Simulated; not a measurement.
# Ga2, PBE: a self-consistent calculation at fixed positions

Program: an electronic-structure code (development build), plane waves with its own PAW datasets. The cell is a crystal's, with a point defect. It was generated, and needn't be a real material.

## Input

Lengths are in Å, energies in eV and positions fractional. Keys for the starting density, mixing and convergence are left out.

```yaml
crystal:
  lattice:
    - [2.092982, 3.72145, 0.140898]
    - [-2.161444, 3.760977, -0.052538]
    - [0.201227, 0.053069, 4.579258]
  atoms:
    - { symbol: Ga, position: [0.328078, 0.330095, 0.525073] }
    - { symbol: Ga, position: [0.654704, 0.660693, 0.504182] }
kpoints:
  mp_grid: { grid: [5, 5, 4], shift: [0.5, 0.0, 0.5] }
magnetization:
  spin_polarized: false
scf:
  occupations: { method: fermi_dirac }
  lower_state_search: "off"
hamiltonian:
  pseudopotentials: { kind: paw }
  xc: pbe
basis:
  ecutwfc: 420
```

## Result

- Free energy: -7564.8953 eV per cell, -3782.4476 eV per atom (its zero depends on the PAW datasets)
- Energy extrapolated to zero smearing: -7564.8624 eV per cell
- Valence electrons: 26
- k-points at the start of the run: 50
- Spin: not polarised

Electrons near each atom are the smooth valence density's integral over a sphere (radii in Å: Ga 1.40). The spheres may overlap, only waves up to 11 Å⁻¹ are summed, and the values aren't ionic charges.

| Atom | Electrons |
|---|---|
| Ga 1 | 11.97 |
| Ga 2 | 11.97 |

Long-wave Fourier components of the smooth valence density, as its integral over the cell times exp(-iG·r), in electrons:

| h k l | d, Å | Re | Im |
|---|---|---|---|
| 0 0 1 | 4.564 | -21.6 | 1.99 |
| 1 1 0 | 3.740 | -9.43 | -0.79 |
| 0 1 0 | 3.721 | -10.1 | -0.29 |
| 1 0 0 | 3.658 | -10.2 | -0.55 |
| 1 0 1 | 2.988 | 10.3 | -0.39 |
| 0 1 -1 | 2.983 | 8.08 | 0.98 |
| 1 1 1 | 2.929 | 7.44 | -0.07 |
| 1 1 -1 | 2.858 | 9.24 | 1.63 |
| 0 1 1 | 2.795 | 9.82 | -0.62 |
| 1 0 -1 | 2.738 | 7.88 | 1.16 |
| 0 0 2 | 2.282 | 15.2 | -2.83 |
| 1 2 0 | 2.168 | 14.5 | 1.62 |
| 2 1 0 | 2.131 | 14.2 | 1.96 |
| 1 -1 0 | 2.121 | 14.3 | 0.36 |

This state isn't known to be the ground state.
